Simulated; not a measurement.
# BaCa2Li2Si2, a composed functional: a self-consistent calculation at fixed positions

Program: an electronic-structure code (development build), plane waves with its own PAW datasets. The cell is a known structure type with other elements put in, then strained and with its atoms displaced. It was generated, and needn't be a real material.

## Input

Lengths are in Å, energies in eV and positions fractional. Keys for the starting density, mixing and convergence are left out.

```yaml
crystal:
  lattice:
    - [2.464006, 4.271357, -0.010547]
    - [-2.45872, 4.268305, 0.006847]
    - [-2.493477, 1.417696, 9.32251]
  atoms:
    - { symbol: Ba, position: [0.992695, 0.017412, 0.002891] }
    - { symbol: Ca, position: [0.813049, 0.309562, 0.568318] }
    - { symbol: Ca, position: [0.114846, 0.718771, 0.408963] }
    - { symbol: Li, position: [0.386179, 0.184817, 0.281362] }
    - { symbol: Li, position: [0.528175, 0.864711, 0.716553] }
    - { symbol: Si, position: [0.721591, 0.502498, 0.272224] }
    - { symbol: Si, position: [0.234198, 0.534236, 0.718713] }
kpoints:
  mp_grid: { grid: [3, 3, 1], shift: [0, 0, 0] }
magnetization:
  spin_polarized: false
scf:
  occupations: { method: fermi_dirac }
hamiltonian:
  pseudopotentials: { kind: paw }
  xc:
    exchange: pbe
    correlation: pbe
    exx: { coeff: 0.197, omega: 0.251 }
basis:
  ecutwfc: 420
```

## Result

The hybrid ran on the mesh above. Its free energy and density were then corrected to a 4×5×2 mesh, by adding the change that a PBE run showed between the two meshes.

- Free energy: -11272.0902 eV per cell, -1610.2986 eV per atom (its zero depends on the PAW datasets)
- Valence electrons: 44
- k-points at the start of the run: 5
- Spin: not polarised

Electrons near each atom are the smooth valence density's integral over a sphere (radii in Å: Ba 1.40, Ca 1.40, Li 1.40, Si 1.40). The spheres may overlap, only waves up to 11 Å⁻¹ are summed, and the values aren't ionic charges.

| Atom | Electrons |
|---|---|
| Ba 1 | 7.29 |
| Ca 2 | 8.51 |
| Ca 3 | 8.50 |
| Li 4 | 2.62 |
| Li 5 | 2.61 |
| Si 6 | 3.16 |
| Si 7 | 3.10 |

Long-wave Fourier components of the smooth valence density, as its integral over the cell times exp(-iG·r), in electrons:

| h k l | d, Å | Re | Im |
|---|---|---|---|
| 0 0 1 | 9.314 | -9.79 | -1.33 |
| 0 0 2 | 4.657 | 4.77 | 0.57 |
| 1 1 0 | 4.221 | 11.0 | 0.42 |
| 0 1 1 | 4.217 | 11.6 | -0.27 |
| 1 0 0 | 4.214 | 9.43 | 1.04 |
| 1 0 -1 | 4.088 | 1.80 | 0.29 |
| 1 1 1 | 4.082 | 1.58 | -0.75 |
| 0 1 0 | 4.071 | -0.74 | -0.08 |
| 0 1 2 | 3.648 | -4.94 | -1.45 |
| 1 1 -1 | 3.645 | -5.20 | -1.14 |
| 1 0 1 | 3.631 | -3.98 | -2.95 |
| 1 0 -2 | 3.402 | 3.34 | 0.68 |
| 1 1 2 | 3.392 | 3.10 | -1.20 |
| 0 1 -1 | 3.380 | 5.16 | -0.57 |

This state isn't known to be the ground state.
